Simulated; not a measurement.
# Y2Zn4, a composed functional: a self-consistent calculation at fixed positions

Program: an electronic-structure code (development build), plane waves with its own PAW datasets. The cell is a known structure type with other elements put in, then strained and with its atoms displaced. It was generated, and needn't be a real material.

## Input

Lengths are in Å, energies in eV and positions fractional. Keys for the starting density, mixing and convergence are left out.

```yaml
crystal:
  lattice:
    - [0.057086, 4.141919, 3.925891]
    - [4.062578, 0.090038, 3.892938]
    - [4.221091, 4.26748, -0.068475]
  atoms:
    - { symbol: "Y", position: [0.989729, 0.005647, 0.019831] }
    - { symbol: "Y", position: [0.26186, 0.246187, 0.249832] }
    - { symbol: Zn, position: [0.630844, 0.627001, 0.617167] }
    - { symbol: Zn, position: [0.122903, 0.621783, 0.626078] }
    - { symbol: Zn, position: [0.657089, 0.612826, 0.110727] }
    - { symbol: Zn, position: [0.618004, 0.111318, 0.602559] }
kpoints:
  mp_grid: { grid: [4, 4, 4], shift: [0.5, 0.5, 0.5] }
magnetization:
  spin_polarized: false
scf:
  occupations: { method: fermi_dirac, width: 0.0542 }
  lower_state_search: "off"
hamiltonian:
  pseudopotentials: { kind: paw }
  xc: { exchange: r2scan, correlation: pbesol }
basis:
  ecutwfc: 500
```

## Result

- Free energy: -21056.5245 eV per cell, -3509.4207 eV per atom (its zero depends on the PAW datasets)
- Energy extrapolated to zero smearing: -21056.5060 eV per cell
- Valence electrons: 70
- k-points at the start of the run: 32
- Spin: not polarised

Electrons near each atom are the smooth valence density's integral over a sphere (radii in Å: Y 1.40, Zn 1.40). The spheres may overlap, only waves up to 11 Å⁻¹ are summed, and the values aren't ionic charges.

| Atom | Electrons |
|---|---|
| Y 1 | 8.76 |
| Y 2 | 8.71 |
| Zn 3 | 11.14 |
| Zn 4 | 11.09 |
| Zn 5 | 11.13 |
| Zn 6 | 11.12 |

Long-wave Fourier components of the smooth valence density, as its integral over the cell times exp(-iG·r), in electrons:

| h k l | d, Å | Re | Im |
|---|---|---|---|
| 0 0 1 | 4.831 | -7.47 | 5.06 |
| 1 1 1 | 4.721 | -4.29 | -9.15 |
| 1 0 0 | 4.644 | -5.75 | 8.67 |
| 0 1 0 | 4.592 | -6.62 | 6.55 |
| 1 0 1 | 4.155 | 3.02 | 0.20 |
| 0 1 1 | 4.108 | -3.43 | -1.71 |
| 1 1 0 | 3.943 | -3.26 | 0.49 |
| 1 1 2 | 3.000 | 9.36 | 1.30 |
| 1 0 -1 | 2.881 | 9.86 | 1.28 |
| 0 1 -1 | 2.871 | 9.63 | 0.83 |
| 2 1 1 | 2.849 | 8.94 | -0.16 |
| 1 -1 0 | 2.848 | 9.22 | -2.04 |
| 1 2 1 | 2.810 | 9.89 | -2.80 |
| 1 0 2 | 2.539 | 13.1 | 15.9 |

This state isn't known to be the ground state.
